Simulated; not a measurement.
# PBrCa2, HSE06: a self-consistent calculation at fixed positions

Program: an electronic-structure code (development build), plane waves with its own PAW datasets. The cell is a known structure type with other elements put in, then strained and with its atoms displaced. It was generated, and needn't be a real material.

## Input

Lengths are in Å, energies in eV and positions fractional. Keys for the starting density, mixing and convergence are left out.

```yaml
crystal:
  lattice:
    - [2.082488, 3.471999, 0.030545]
    - [-2.088497, 3.475468, -0.005135]
    - [-2.026203, 1.184433, 6.797072]
  atoms:
    - { symbol: P, position: [0.491135, 0.977691, 0.516702] }
    - { symbol: Br, position: [0.028827, 0.963225, 0.995708] }
    - { symbol: Ca, position: [0.273072, 0.496643, 0.705539] }
    - { symbol: Ca, position: [0.81627, 0.532401, 0.281213] }
kpoints:
  mp_grid: { grid: [3, 4, 2], shift: [0, 0, 0] }
magnetization:
  spin_polarized: false
scf:
  occupations: { method: fermi_dirac }
hamiltonian:
  pseudopotentials: { kind: paw }
  xc: hse06
basis:
  ecutwfc: 420
```

## Result

The hybrid ran on the mesh above. Its free energy and density were then corrected to a 5×5×3 mesh, by adding the change that a PBE run showed between the two meshes.

- Free energy: -7182.4712 eV per cell, -1795.6178 eV per atom (its zero depends on the PAW datasets)
- Valence electrons: 32
- k-points at the start of the run: 14
- Spin: not polarised

Electrons near each atom are the smooth valence density's integral over a sphere (radii in Å: P 1.39, Br 1.40, Ca 1.40). The spheres may overlap, only waves up to 11 Å⁻¹ are summed, and the values aren't ionic charges.

| Atom | Electrons |
|---|---|
| P 1 | 4.70 |
| Br 2 | 6.19 |
| Ca 3 | 8.58 |
| Ca 4 | 8.50 |

Long-wave Fourier components of the smooth valence density, as the integral over the cell of the density times exp(-iG·r), in electrons:

| h k l | d, Å | Re | Im |
|---|---|---|---|
| 0 0 1 | 6.810 | -2.62 | 0.47 |
| 1 0 0 | 3.531 | 2.72 | -1.33 |
| 0 1 1 | 3.518 | 5.34 | 0.65 |
| 1 1 0 | 3.420 | -1.70 | 0.80 |
| 0 0 2 | 3.405 | -5.04 | -1.25 |
| 0 1 0 | 3.389 | -6.33 | 2.29 |
| 1 0 -1 | 3.353 | -5.77 | 3.54 |
| 1 1 1 | 3.296 | -4.43 | 3.97 |
| 1 0 1 | 2.954 | 14.6 | -2.94 |
| 0 1 2 | 2.916 | 13.5 | 0.57 |
| 1 1 -1 | 2.863 | 14.1 | -3.71 |
| 0 1 -1 | 2.707 | 2.20 | 0.01 |
| 1 0 -2 | 2.665 | 4.08 | -2.03 |
| 1 1 2 | 2.656 | 7.37 | -1.66 |

This state isn't known to be the ground state.
